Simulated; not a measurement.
# Pd5Sr, r2SCANh: a self-consistent calculation at fixed positions

Program: an electronic-structure code (development build), plane waves with its own PAW datasets. The cell is a known structure type with other elements put in, at an estimated volume. It was generated, and needn't be a real material.

## Input

Lengths are in Å, energies in eV and positions fractional. Keys for the starting density, mixing and convergence are left out.

```yaml
crystal:
  lattice:
    - [5.353684, 0.0, 0.0]
    - [-2.676842, 4.636427, 0.0]
    - [0.0, 0.0, 4.328975]
  atoms:
    - { symbol: Pd, position: [0.5, 0.0, 0.5], spin: 1.0 }
    - { symbol: Pd, position: [0.5, 0.5, 0.5], spin: 1.0 }
    - { symbol: Pd, position: [0.0, 0.5, 0.5], spin: 1.0 }
    - { symbol: Pd, position: [0.3333, 0.6667, 0.0], spin: 1.0 }
    - { symbol: Pd, position: [0.6666, 0.3333, 0.0], spin: 1.0 }
    - { symbol: Sr, position: [0.0, 0.0, 0.0] }
kpoints:
  mp_grid: { grid: [2, 2, 3], shift: [0, 0, 0] }
magnetization:
  spin_polarized: true
scf:
  occupations: { method: fermi_dirac }
hamiltonian:
  pseudopotentials: { kind: paw }
  xc: r2scanh
basis:
  ecutwfc: 500
```

## Result

The hybrid ran on the mesh above. Its free energy and density were then corrected to a 4×4×4 mesh, by adding the change that an r2SCAN run showed between the two meshes.

- Free energy: -38483.6652 eV per cell, -6413.9442 eV per atom (its zero depends on the PAW datasets)
- Valence electrons: 100
- k-points at the start of the run: 6
- Spin: collinear
- Total spin moment of the cell: about 0.5 μB

Electrons near each atom are the smooth valence density's integral over a sphere (radii in Å: Pd 1.40, Sr 1.40). The spheres may overlap, only waves up to 11 Å⁻¹ are summed, and the values aren't ionic charges. The spin moments are the program's own, from other spheres that don't overlap.

| Atom | Electrons | Spin moment, μB |
|---|---|---|
| Pd 1 | 17.46 | 0.12 |
| Pd 2 | 17.46 | 0.12 |
| Pd 3 | 17.46 | 0.12 |
| Pd 4 | 17.45 | 0.09 |
| Pd 5 | 17.45 | 0.09 |
| Sr 6 | 8.08 | -0.01 |

Long-wave Fourier components of the smooth valence density, as its integral over the cell times exp(-iG·r), in electrons:

| h k l | d, Å | Re | Im |
|---|---|---|---|
| 0 1 0 | 4.636 | -22.9 | 0.00 |
| 1 0 0 | 4.636 | -22.9 | 0.00 |
| 1 -1 0 | 4.636 | -22.9 | 0.00 |
| 0 0 1 | 4.329 | -7.88 | 0.00 |
| 0 1 1 | 3.164 | 4.88 | 0.00 |
| 0 1 -1 | 3.164 | 4.88 | 0.00 |
| 1 0 1 | 3.164 | 4.87 | 0.00 |
| 1 0 -1 | 3.164 | 4.87 | 0.00 |
| 1 -1 1 | 3.164 | 4.87 | 0.00 |
| 1 -1 -1 | 3.164 | 4.87 | 0.00 |
| 1 1 0 | 2.677 | 14.4 | 0.01 |
| 1 -2 0 | 2.677 | 14.4 | 0.01 |
| 2 -1 0 | 2.677 | 14.4 | 0.01 |
| 0 2 0 | 2.318 | 21.2 | 0.00 |

This state isn't known to be the ground state.
